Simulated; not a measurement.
# Pd2Bi4, PBE with spin-orbit coupling: a self-consistent calculation at fixed positions

Program: an electronic-structure code (development build), plane waves with its own PAW datasets. The cell is a known structure type with other elements put in, then strained and with its atoms displaced. It was generated, and needn't be a real material.

## Input

Lengths are in Å, energies in eV and positions fractional. Keys for the starting density, mixing and convergence are left out.

```yaml
crystal:
  lattice:
    - [-3.417783, 3.359852, 2.960071]
    - [3.421851, -3.379645, 2.987933]
    - [3.4791, 3.440962, -2.983183]
  atoms:
    - { symbol: Pd, position: [0.176728, 0.180885, 0.945296] }
    - { symbol: Pd, position: [0.852984, 0.817735, 0.055504] }
    - { symbol: Bi, position: [0.688392, 0.153846, 0.837929] }
    - { symbol: Bi, position: [0.19559, 0.322463, 0.507086] }
    - { symbol: Bi, position: [0.354133, 0.867698, 0.208852] }
    - { symbol: Bi, position: [0.833704, 0.647376, 0.431374] }
kpoints:
  mp_grid: { grid: [4, 4, 4], shift: [0.0, 0.5, 0.0] }
magnetization:
  noncollinear: true
  spin_orbit: true
scf:
  occupations: { method: fermi_dirac }
hamiltonian:
  pseudopotentials: { kind: paw_fr }
  xc: pbe
basis:
  ecutwfc: 420
```

## Result

- Free energy: -63702.5925 eV per cell, -10617.0988 eV per atom (its zero depends on the PAW datasets)
- Energy extrapolated to zero smearing: -63702.5444 eV per cell
- Valence electrons: 96
- k-points at the start of the run: 32
- Spin: spinor wavefunctions, with every site's spin moment under 0.01 μB

Electrons near each atom are the smooth valence density's integral over a sphere (radii in Å: Pd 1.40, Bi 1.40). The spheres may overlap, only waves up to 11 Å⁻¹ are summed, and the values aren't ionic charges.

| Atom | Electrons |
|---|---|
| Pd 1 | 17.49 |
| Pd 2 | 17.62 |
| Bi 3 | 12.95 |
| Bi 4 | 12.93 |
| Bi 5 | 12.95 |
| Bi 6 | 12.94 |

Long-wave Fourier components of the smooth valence density, as its integral over the cell times exp(-iG·r), in electrons:

| h k l | d, Å | Re | Im |
|---|---|---|---|
| 0 0 1 | 4.887 | 15.6 | -5.65 |
| 1 -1 0 | 4.801 | 19.7 | -3.76 |
| 0 1 0 | 4.508 | 14.5 | -1.96 |
| 1 0 -1 | 4.502 | 6.11 | 3.44 |
| 0 1 -1 | 4.492 | -1.18 | -1.47 |
| 1 0 0 | 4.462 | 13.7 | -0.84 |
| 1 -1 -1 | 3.450 | 14.7 | -0.44 |
| 1 -1 1 | 3.400 | 0.32 | -0.38 |
| 1 1 -1 | 2.974 | 12.3 | -2.19 |
| 1 0 -2 | 2.750 | 20.7 | -2.72 |
| 0 1 1 | 2.747 | 38.4 | -0.05 |
| 0 1 -2 | 2.735 | -20.5 | -2.94 |
| 1 0 1 | 2.723 | 0.61 | 1.97 |
| 1 -2 0 | 2.722 | -17.5 | 3.25 |

This state isn't known to be the ground state.
